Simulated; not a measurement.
# Pb2Cs2Na4Br2, Hartree-Fock: a self-consistent calculation at fixed positions

Program: an electronic-structure code (development build), plane waves with its own PAW datasets. The cell is a known structure type with other elements put in, at an estimated volume. It was generated, and needn't be a real material.

## Input

Lengths are in Å, energies in eV and positions fractional. Keys for the starting density, mixing and convergence are left out.

```yaml
crystal:
  lattice:
    - [5.316115, 0.0, 0.0]
    - [0.0, 14.347412, 0.0]
    - [-0.192458, 0.0, 4.829699]
  atoms:
    - { symbol: Pb, position: [0.0, 0.0, 0.5] }
    - { symbol: Pb, position: [0.0, 0.5, 0.5] }
    - { symbol: Cs, position: [0.35556, 0.25, 0.48626] }
    - { symbol: Cs, position: [0.64444, 0.75, 0.51374] }
    - { symbol: Na, position: [0.99848, 0.14368, 0.00569] }
    - { symbol: Na, position: [0.00152, 0.64368, 0.99431] }
    - { symbol: Na, position: [0.00152, 0.85632, 0.99431] }
    - { symbol: Na, position: [0.99848, 0.35632, 0.00569] }
    - { symbol: Br, position: [0.5, 0.0, 0.5] }
    - { symbol: Br, position: [0.5, 0.5, 0.5] }
kpoints:
  mp_grid: { grid: [2, 1, 3], shift: [0, 0, 0] }
magnetization:
  spin_polarized: false
scf:
  occupations: { method: fermi_dirac }
hamiltonian:
  pseudopotentials: { kind: paw }
  xc: hf
basis:
  ecutwfc: 420
```

## Result

The hybrid ran on the mesh above. Its free energy and density were then corrected to a 4×2×4 mesh, by adding the change that a PBE run showed between the two meshes.

- Free energy: -46149.2671 eV per cell, -4614.9267 eV per atom (its zero depends on the PAW datasets)
- Valence electrons: 96
- k-points at the start of the run: 4
- Spin: not polarised

Electrons near each atom are the smooth valence density's integral over a sphere (radii in Å: Pb 1.40, Cs 1.40, Na 1.40, Br 1.40). The spheres may overlap, only waves up to 11 Å⁻¹ are summed, and the values aren't ionic charges.

| Atom | Electrons |
|---|---|
| Pb 1 | 12.07 |
| Pb 2 | 12.07 |
| Cs 3 | 6.68 |
| Cs 4 | 6.68 |
| Na 5 | 8.28 |
| Na 6 | 8.28 |
| Na 7 | 8.28 |
| Na 8 | 8.28 |
| Br 9 | 6.29 |
| Br 10 | 6.29 |

Long-wave Fourier components of the smooth valence density, as its integral over the cell times exp(-iG·r), in electrons:

| h k l | d, Å | Re | Im |
|---|---|---|---|
| 0 2 0 | 7.174 | 15.4 | 0.00 |
| 1 0 0 | 5.312 | 36.1 | 0.00 |
| 1 1 0 | 4.981 | -8.90 | 0.00 |
| 1 -1 0 | 4.981 | 8.90 | 0.00 |
| 0 0 1 | 4.830 | -12.1 | 0.00 |
| 0 1 1 | 4.577 | -1.76 | 0.00 |
| 0 1 -1 | 4.577 | 1.76 | 0.00 |
| 1 2 0 | 4.269 | 10.1 | 0.00 |
| 1 -2 0 | 4.269 | 10.1 | 0.00 |
| 0 2 1 | 4.006 | -25.2 | 0.00 |
| 0 2 -1 | 4.006 | -25.2 | 0.00 |
| 1 0 -1 | 3.647 | 23.7 | 0.00 |
| 0 4 0 | 3.587 | 7.40 | 0.00 |
| 1 3 0 | 3.554 | 6.59 | 0.00 |

This state isn't known to be the ground state.
